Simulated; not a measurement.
# BaF6Cr, r2SCAN: a self-consistent calculation at fixed positions

Program: an electronic-structure code (development build), plane waves with its own PAW datasets. The cell matches entry 1525278 of the Crystallography Open Database, at 1.043 times its volume per atom.

## Input

Lengths are in Å, energies in eV and positions fractional. Keys for the starting density, mixing and convergence are left out.

```yaml
crystal:
  lattice:
    - [3.71584092, 2.14534035, 2.41265981]
    - [-3.71584092, 2.14534035, 2.41265981]
    - [0.0, -4.2906807, 2.41265981]
  atoms:
    - { symbol: Ba, position: [0.5, 0.5, 0.5] }
    - { symbol: F, position: [0.26, 0.897, 0.26] }
    - { symbol: F, position: [0.26, 0.26, 0.897] }
    - { symbol: F, position: [0.897, 0.26, 0.26] }
    - { symbol: F, position: [0.74, 0.103, 0.74] }
    - { symbol: F, position: [0.103, 0.74, 0.74] }
    - { symbol: F, position: [0.74, 0.74, 0.103] }
    - { symbol: Cr, position: [0.0, 0.0, 0.0] }
kpoints:
  mp_grid: { grid: [4, 4, 4], shift: [0.5, 0.5, 0.5] }
magnetization:
  spin_polarized: true
scf:
  occupations: { method: fermi_dirac }
hamiltonian:
  pseudopotentials: { kind: paw }
  xc: r2scan
basis:
  ecutwfc: 500
```

## Result

- Free energy: -14215.1749 eV per cell, -1776.8969 eV per atom (its zero depends on the PAW datasets)
- Energy extrapolated to zero smearing: -14215.1621 eV per cell
- Valence electrons: 66
- k-points at the start of the run: 32 (the crystal's symmetry wasn't imposed)
- Spin: collinear
- Total spin moment of the cell: about 2.0 μB

Electrons near each atom are the smooth valence density's integral over a sphere (radii in Å: Ba 1.40, F 0.96, Cr 1.40). The spheres may overlap, only waves up to 11 Å⁻¹ are summed, and the values aren't ionic charges. The spin moments are the program's own, from other spheres that don't overlap.

| Atom | Electrons | Spin moment, μB |
|---|---|---|
| Ba 1 | 7.27 | 0.00 |
| F 2 | 6.73 | 0.00 |
| F 3 | 6.73 | 0.00 |
| F 4 | 6.74 | 0.02 |
| F 5 | 6.73 | 0.00 |
| F 6 | 6.74 | 0.02 |
| F 7 | 6.73 | 0.00 |
| Cr 8 | 14.81 | 1.65 |

Long-wave Fourier components of the smooth valence density, as its integral over the cell times exp(-iG·r), in electrons:

| h k l | d, Å | Re | Im |
|---|---|---|---|
| 0 1 0 | 4.810 | 13.8 | 0.00 |
| 1 0 0 | 4.810 | 13.9 | 0.00 |
| 0 0 1 | 4.810 | 13.8 | 0.00 |
| 1 -1 0 | 3.716 | 11.2 | 0.00 |
| 0 1 -1 | 3.716 | 11.2 | 0.00 |
| 1 0 -1 | 3.716 | 11.2 | 0.00 |
| 0 1 1 | 3.155 | 14.3 | 0.00 |
| 1 0 1 | 3.155 | 14.3 | 0.00 |
| 1 1 0 | 3.155 | 14.3 | 0.00 |
| 1 -1 1 | 2.941 | 15.2 | 0.00 |
| 1 -1 -1 | 2.941 | 15.1 | 0.00 |
| 1 1 -1 | 2.941 | 15.2 | 0.00 |
| 1 1 1 | 2.413 | -19.1 | 0.00 |
| 0 2 0 | 2.405 | -6.47 | 0.00 |

This state isn't known to be the ground state.
